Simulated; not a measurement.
# Pb2Bi4Au5Ca, a composed functional: a self-consistent calculation at fixed positions

Program: an electronic-structure code (development build), plane waves with its own PAW datasets. The cell is a stack of two films. It was generated, and needn't be a real material.

## Input

Lengths are in Å, energies in eV and positions fractional. Keys for the starting density, mixing and convergence are left out.

```yaml
crystal:
  lattice:
    - [4.950198, -0.006683, -0.002835]
    - [2.480886, -4.278139, 0.010798]
    - [-0.008347, -0.041527, 14.456519]
  atoms:
    - { symbol: Pb, position: [0.709479, 0.099415, 0.141494] }
    - { symbol: Pb, position: [0.791432, 0.106479, 0.439034] }
    - { symbol: Bi, position: [0.040325, 0.478291, 0.221544] }
    - { symbol: Bi, position: [0.094766, 0.463282, 0.506582] }
    - { symbol: Bi, position: [0.444645, 0.720989, 0.074423] }
    - { symbol: Bi, position: [0.424648, 0.761086, 0.352639] }
    - { symbol: Au, position: [0.316468, 0.578361, 0.796593] }
    - { symbol: Ca, position: [0.948514, 0.292232, 0.913362] }
    - { symbol: Au, position: [0.617648, 0.942715, 0.875153] }
    - { symbol: Au, position: [0.802246, 0.109386, 0.676795] }
    - { symbol: Au, position: [0.352454, 0.078281, 0.665621] }
    - { symbol: Au, position: [0.741485, 0.5724, 0.669955] }
kpoints:
  mp_grid: { grid: [4, 4, 2], shift: [0.0, 0.0, 0.0] }
magnetization:
  spin_polarized: false
scf:
  occupations: { method: methfessel_paxton, width: 0.0118 }
  lower_state_search: "off"
hamiltonian:
  pseudopotentials: { kind: paw }
  xc: { exchange: r2scan, correlation: pbesol }
basis:
  ecutwfc: 500
```

## Result

- Free energy: -141280.6332 eV per cell, -11773.3861 eV per atom (its zero depends on the PAW datasets)
- Energy extrapolated to zero smearing: -141280.6332 eV per cell
- Valence electrons: 193
- k-points at the start of the run: 20
- Spin: not polarised

Electrons near each atom are the smooth valence density's integral over a sphere (radii in Å: Pb 1.40, Bi 1.40, Au 1.40, Ca 1.40). The spheres may overlap, only waves up to 11 Å⁻¹ are summed, and the values aren't ionic charges.

| Atom | Electrons |
|---|---|
| Pb 1 | 12.15 |
| Pb 2 | 12.11 |
| Bi 3 | 12.85 |
| Bi 4 | 12.90 |
| Bi 5 | 12.95 |
| Bi 6 | 12.85 |
| Au 7 | 17.80 |
| Ca 8 | 8.41 |
| Au 9 | 17.84 |
| Au 10 | 18.56 |
| Au 11 | 18.43 |
| Au 12 | 18.65 |

Long-wave Fourier components of the smooth valence density, as its integral over the cell times exp(-iG·r), in electrons:

| h k l | d, Å | Re | Im |
|---|---|---|---|
| 0 0 1 | 14.456 | -11.5 | 37.5 |
| 0 0 2 | 7.228 | -27.4 | -16.0 |
| 0 0 3 | 4.819 | 4.62 | -13.5 |
| 1 1 0 | 4.289 | -7.53 | -3.17 |
| 1 0 0 | 4.279 | -15.7 | 17.8 |
| 0 1 0 | 4.275 | 4.09 | 0.82 |
| 1 1 1 | 4.114 | 2.99 | -3.91 |
| 1 1 -1 | 4.110 | 3.17 | 6.39 |
| 1 0 -1 | 4.107 | -7.68 | 10.7 |
| 0 1 1 | 4.106 | 9.95 | 18.5 |
| 1 0 1 | 4.099 | -22.0 | -10.6 |
| 0 1 -1 | 4.093 | -3.45 | 4.47 |
| 1 1 2 | 3.692 | -7.65 | 2.43 |
| 0 1 2 | 3.689 | -8.26 | -4.07 |

This state isn't known to be the ground state.
